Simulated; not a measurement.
# VF6Cs2Tl, PBE: a self-consistent calculation at fixed positions

Program: an electronic-structure code (development build), plane waves with its own PAW datasets. The cell matches entry 1534151 of the Crystallography Open Database, at 1.002 times its volume per atom.

## Input

Lengths are in Å, energies in eV and positions fractional. Keys for the starting density, mixing and convergence are left out.

```yaml
crystal:
  lattice:
    - [0.0, 4.620193, 4.620193]
    - [4.620193, 0.0, 4.620193]
    - [4.620193, 4.620193, 0.0]
  atoms:
    - { symbol: V, position: [0.0, 0.0, 0.0] }
    - { symbol: F, position: [0.79, 0.21, 0.21] }
    - { symbol: F, position: [0.21, 0.79, 0.21] }
    - { symbol: F, position: [0.21, 0.79, 0.79] }
    - { symbol: F, position: [0.79, 0.21, 0.79] }
    - { symbol: F, position: [0.21, 0.21, 0.79] }
    - { symbol: F, position: [0.79, 0.79, 0.21] }
    - { symbol: Cs, position: [0.25, 0.25, 0.25] }
    - { symbol: Cs, position: [0.75, 0.75, 0.75] }
    - { symbol: Tl, position: [0.5, 0.5, 0.5] }
kpoints:
  mp_grid: { grid: [4, 4, 4], shift: [0.0, 0.0, 0.0] }
magnetization:
  spin_polarized: false
scf:
  occupations: { method: fermi_dirac }
  lower_state_search: "off"
hamiltonian:
  pseudopotentials: { kind: paw }
  xc: pbe
basis:
  ecutwfc: 420
```

## Result

- Free energy: -30557.5441 eV per cell, -3055.7544 eV per atom (its zero depends on the PAW datasets)
- Energy extrapolated to zero smearing: -30557.3549 eV per cell
- Valence electrons: 86
- k-points at the start of the run: 8
- Spin: not polarised

Electrons near each atom are the smooth valence density's integral over a sphere (radii in Å: V 1.40, F 0.96, Cs 1.40, Tl 1.40). The spheres may overlap, only waves up to 11 Å⁻¹ are summed, and the values aren't ionic charges.

| Atom | Electrons |
|---|---|
| V 1 | 13.00 |
| F 2 | 6.71 |
| F 3 | 6.71 |
| F 4 | 6.71 |
| F 5 | 6.71 |
| F 6 | 6.71 |
| F 7 | 6.71 |
| Cs 8 | 6.69 |
| Cs 9 | 6.69 |
| Tl 10 | 11.15 |

Long-wave Fourier components of the smooth valence density, as its integral over the cell times exp(-iG·r), in electrons:

| h k l | d, Å | Re | Im |
|---|---|---|---|
| 0 0 1 | 5.335 | 10.4 | 0.00 |
| 0 1 0 | 5.335 | 10.4 | 0.00 |
| 1 0 0 | 5.335 | 10.4 | 0.00 |
| 1 1 1 | 5.335 | 10.4 | 0.00 |
| 0 1 1 | 4.620 | 23.5 | 0.00 |
| 1 0 1 | 4.620 | 23.5 | 0.00 |
| 1 1 0 | 4.620 | 23.5 | 0.00 |
| 0 1 -1 | 3.267 | 14.6 | 0.00 |
| 1 0 -1 | 3.267 | 14.6 | 0.00 |
| 1 1 2 | 3.267 | 14.6 | 0.00 |
| 1 -1 0 | 3.267 | 14.6 | 0.00 |
| 1 2 1 | 3.267 | 14.6 | 0.00 |
| 2 1 1 | 3.267 | 14.6 | 0.00 |
| 0 1 2 | 2.786 | -0.60 | 0.00 |

This state isn't known to be the ground state.
